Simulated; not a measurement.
# Cu4As4Se4, PBE with spin-orbit coupling: a self-consistent calculation at fixed positions

Program: an electronic-structure code (development build), plane waves with its own PAW datasets. The cell is a known structure type with other elements put in, at an estimated volume. It was generated, and needn't be a real material.

## Input

Lengths are in Å, energies in eV and positions fractional. Keys for the starting density, mixing and convergence are left out.

```yaml
crystal:
  lattice:
    - [11.789815, 0.0, 0.0]
    - [0.0, 3.897408, 0.0]
    - [0.0, 0.0, 5.661312]
  atoms:
    - { symbol: Cu, position: [0.1732, 0.25, 0.061] }
    - { symbol: Cu, position: [0.3268, 0.75, 0.561] }
    - { symbol: Cu, position: [0.6732, 0.25, 0.439] }
    - { symbol: Cu, position: [0.8268, 0.75, 0.939] }
    - { symbol: As, position: [0.0146, 0.25, 0.352] }
    - { symbol: As, position: [0.4854, 0.75, 0.852] }
    - { symbol: As, position: [0.5146, 0.25, 0.148] }
    - { symbol: As, position: [0.9854, 0.75, 0.648] }
    - { symbol: Se, position: [0.1651, 0.75, 0.817] }
    - { symbol: Se, position: [0.3349, 0.25, 0.317] }
    - { symbol: Se, position: [0.6651, 0.75, 0.683] }
    - { symbol: Se, position: [0.8349, 0.25, 0.183] }
kpoints:
  mp_grid: { grid: [2, 5, 3], shift: [0.0, 0.0, 0.0] }
magnetization:
  noncollinear: true
  spin_orbit: true
scf:
  occupations: { method: fermi_dirac }
hamiltonian:
  pseudopotentials: { kind: paw_fr }
  xc: pbe
basis:
  ecutwfc: 420
```

## Result

- Free energy: -67805.3551 eV per cell, -5650.4463 eV per atom (its zero depends on the PAW datasets)
- Energy extrapolated to zero smearing: -67805.3250 eV per cell
- Valence electrons: 200
- k-points at the start of the run: 12
- Spin: spinor wavefunctions, with every site's spin moment under 0.01 μB

Electrons near each atom are the smooth valence density's integral over a sphere (radii in Å: Cu 1.40, As 1.40, Se 1.40). The spheres may overlap, only waves up to 11 Å⁻¹ are summed, and the values aren't ionic charges.

| Atom | Electrons |
|---|---|
| Cu 1 | 18.61 |
| Cu 2 | 18.61 |
| Cu 3 | 18.61 |
| Cu 4 | 18.61 |
| As 5 | 14.07 |
| As 6 | 14.07 |
| As 7 | 14.07 |
| As 8 | 14.07 |
| Se 9 | 15.21 |
| Se 10 | 15.21 |
| Se 11 | 15.21 |
| Se 12 | 15.21 |

Long-wave Fourier components of the smooth valence density, as its integral over the cell times exp(-iG·r), in electrons:

| h k l | d, Å | Re | Im |
|---|---|---|---|
| 2 0 0 | 5.895 | -15.5 | 0.00 |
| 1 0 1 | 5.103 | 10.7 | 0.00 |
| 1 0 -1 | 5.103 | 10.7 | 0.00 |
| 2 0 1 | 4.083 | 13.8 | 0.00 |
| 2 0 -1 | 4.083 | -13.8 | 0.00 |
| 2 1 0 | 3.251 | -17.3 | 0.00 |
| 2 -1 0 | 3.251 | 17.3 | 0.00 |
| 3 0 1 | 3.228 | -98.1 | 0.00 |
| 3 0 -1 | 3.228 | -98.1 | 0.00 |
| 0 1 1 | 3.210 | -97.1 | 0.00 |
| 0 1 -1 | 3.210 | 97.1 | 0.00 |
| 1 1 1 | 3.098 | -30.8 | 0.00 |
| 1 1 -1 | 3.098 | -30.8 | 0.00 |
| 1 -1 1 | 3.098 | 30.8 | 0.00 |

This state isn't known to be the ground state.
